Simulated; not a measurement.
# Se4I2Tl2, r2SCAN: a self-consistent calculation at fixed positions

Program: an electronic-structure code (development build), plane waves with its own PAW datasets. The cell is a known structure type with other elements put in, at an estimated volume. It was generated, and needn't be a real material.

## Input

Lengths are in Å, energies in eV and positions fractional. Keys for the starting density, mixing and convergence are left out.

```yaml
crystal:
  lattice:
    - [4.361515, 0.0, 0.0]
    - [0.0, 4.695411, 0.0]
    - [0.0, 0.0, 12.521096]
  atoms:
    - { symbol: Se, position: [0.0, 0.5, 0.272] }
    - { symbol: Se, position: [0.5, 0.5, 0.772] }
    - { symbol: Se, position: [0.0, 0.5, 0.728] }
    - { symbol: Se, position: [0.5, 0.5, 0.228] }
    - { symbol: I, position: [0.0, 0.0, 0.0] }
    - { symbol: I, position: [0.5, 0.0, 0.5] }
    - { symbol: Tl, position: [0.5, 0.5, 0.0] }
    - { symbol: Tl, position: [0.0, 0.5, 0.5] }
kpoints:
  mp_grid: { grid: [4, 4, 2], shift: [0.0, 0.0, 0.0] }
magnetization:
  spin_polarized: false
scf:
  occupations: { method: fermi_dirac }
  lower_state_search: "off"
hamiltonian:
  pseudopotentials: { kind: paw }
  xc: r2scan
basis:
  ecutwfc: 500
```

## Result

- Free energy: -59885.6892 eV per cell, -7485.7111 eV per atom (its zero depends on the PAW datasets)
- Energy extrapolated to zero smearing: -59885.6261 eV per cell
- Valence electrons: 124
- k-points at the start of the run: 18
- Spin: not polarised

Electrons near each atom are the smooth valence density's integral over a sphere (radii in Å: Se 1.40, I 1.40, Tl 1.40). The spheres may overlap, only waves up to 11 Å⁻¹ are summed, and the values aren't ionic charges.

| Atom | Electrons |
|---|---|
| Se 1 | 15.20 |
| Se 2 | 15.20 |
| Se 3 | 15.20 |
| Se 4 | 15.20 |
| I 5 | 15.10 |
| I 6 | 15.10 |
| Tl 7 | 11.19 |
| Tl 8 | 11.19 |

Long-wave Fourier components of the smooth valence density, as its integral over the cell times exp(-iG·r), in electrons:

| h k l | d, Å | Re | Im |
|---|---|---|---|
| 0 0 2 | 6.261 | -4.03 | 0.00 |
| 0 1 0 | 4.695 | -45.7 | 0.00 |
| 1 0 1 | 4.119 | 0.20 | 0.00 |
| 1 0 -1 | 4.119 | 0.20 | 0.00 |
| 0 1 2 | 3.756 | 54.0 | 0.00 |
| 0 1 -2 | 3.756 | 54.0 | 0.00 |
| 0 0 4 | 3.130 | 73.1 | 0.00 |
| 1 1 1 | 3.096 | 41.3 | 0.00 |
| 1 1 -1 | 3.096 | 41.3 | 0.00 |
| 1 -1 1 | 3.096 | 41.3 | 0.00 |
| 1 -1 -1 | 3.096 | 41.3 | 0.00 |
| 1 0 3 | 3.015 | 24.0 | 0.00 |
| 1 0 -3 | 3.015 | 24.0 | 0.00 |
| 0 1 4 | 2.604 | -27.4 | 0.00 |

This state isn't known to be the ground state.
